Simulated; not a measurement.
# Zn2Lu8, a composed functional: a self-consistent calculation at fixed positions

Program: an electronic-structure code (development build), plane waves with its own PAW datasets. The system is an isolated atom, molecule or cluster in a periodic box.

## Input

Lengths are in Å, energies in eV and positions fractional. Keys for the starting density, mixing and convergence are left out.

```yaml
crystal:
  lattice:
    - [14.317248, 0.0, 0.0]
    - [0.0, 15.529588, 0.0]
    - [0.0, 0.0, 14.545593]
  atoms:
    - { symbol: Zn, position: [0.502816997, 0.488455732, 0.498054713] }
    - { symbol: Lu, position: [0.342522597, 0.39546464, 0.403441095] }
    - { symbol: Lu, position: [0.342828167, 0.462567639, 0.631560202] }
    - { symbol: Lu, position: [0.578260758, 0.315783061, 0.439734416] }
    - { symbol: Lu, position: [0.432328507, 0.590040247, 0.337145488] }
    - { symbol: Lu, position: [0.431831412, 0.658898798, 0.56170393] }
    - { symbol: Lu, position: [0.652227709, 0.510302254, 0.359649013] }
    - { symbol: Lu, position: [0.563153025, 0.380236369, 0.662854512] }
    - { symbol: Lu, position: [0.657477403, 0.586507674, 0.592768716] }
    - { symbol: Zn, position: [0.584984597, 0.684216939, 0.434165958] }
kpoints:
  mp_grid: { grid: [1, 1, 1], shift: [0.0, 0.0, 0.0] }
magnetization:
  spin_polarized: true
scf:
  occupations: { method: cold, width: 0.0787 }
hamiltonian:
  pseudopotentials: { kind: paw }
  xc:
    exchange: { pbe: { weight: 1.0, kappa: 1.275, mu: 0.2438 } }
    correlation: pbesol
total_charge: 1
basis:
  ecutwfc: 420
```

## Result

- Free energy: -124986.7969 eV per cell, -12498.6797 eV per atom (its zero depends on the PAW datasets)
- Energy extrapolated to zero smearing: -124986.7969 eV per cell
- Valence electrons: 223
- k-points at the start of the run: 1
- Spin: collinear

Electrons near each atom are the smooth valence density's integral over a sphere (radii in Å: Zn 1.40, Lu 1.40). The spheres may overlap, only waves up to 11 Å⁻¹ are summed, and the values aren't ionic charges. The spin moments are the program's own, from other spheres that don't overlap.

| Atom | Electrons | Spin moment, μB |
|---|---|---|
| Zn 1 | 11.36 | 0.00 |
| Lu 2 | 22.67 | -0.07 |
| Lu 3 | 22.68 | -0.09 |
| Lu 4 | 22.68 | -0.07 |
| Lu 5 | 22.72 | -0.01 |
| Lu 6 | 22.72 | -0.02 |
| Lu 7 | 22.71 | -0.01 |
| Lu 8 | 22.68 | -0.10 |
| Lu 9 | 22.69 | -0.01 |
| Zn 10 | 11.10 | -0.03 |

Long-wave Fourier components of the smooth valence density, as its integral over the cell times exp(-iG·r), in electrons:

| h k l | d, Å | Re | Im |
|---|---|---|---|
| 0 1 0 | 15.530 | -167 | -1.83 |
| 0 0 1 | 14.546 | -166 | -6.09 |
| 1 0 0 | 14.317 | -165 | 6.57 |
| 0 1 1 | 10.616 | 124 | 2.97 |
| 0 1 -1 | 10.616 | 117 | -4.72 |
| 1 1 0 | 10.526 | 115 | -2.00 |
| 1 -1 0 | 10.526 | 123 | -1.00 |
| 1 0 1 | 10.204 | 124 | -1.05 |
| 1 0 -1 | 10.204 | 121 | -10.5 |
| 1 1 1 | 8.528 | -91.6 | 1.58 |
| 1 1 -1 | 8.528 | -72.4 | 5.63 |
| 1 -1 1 | 8.528 | -85.9 | -5.50 |
| 1 -1 -1 | 8.528 | -94.5 | 3.46 |
| 0 2 0 | 7.765 | 50.5 | 0.96 |

This state isn't known to be the ground state.
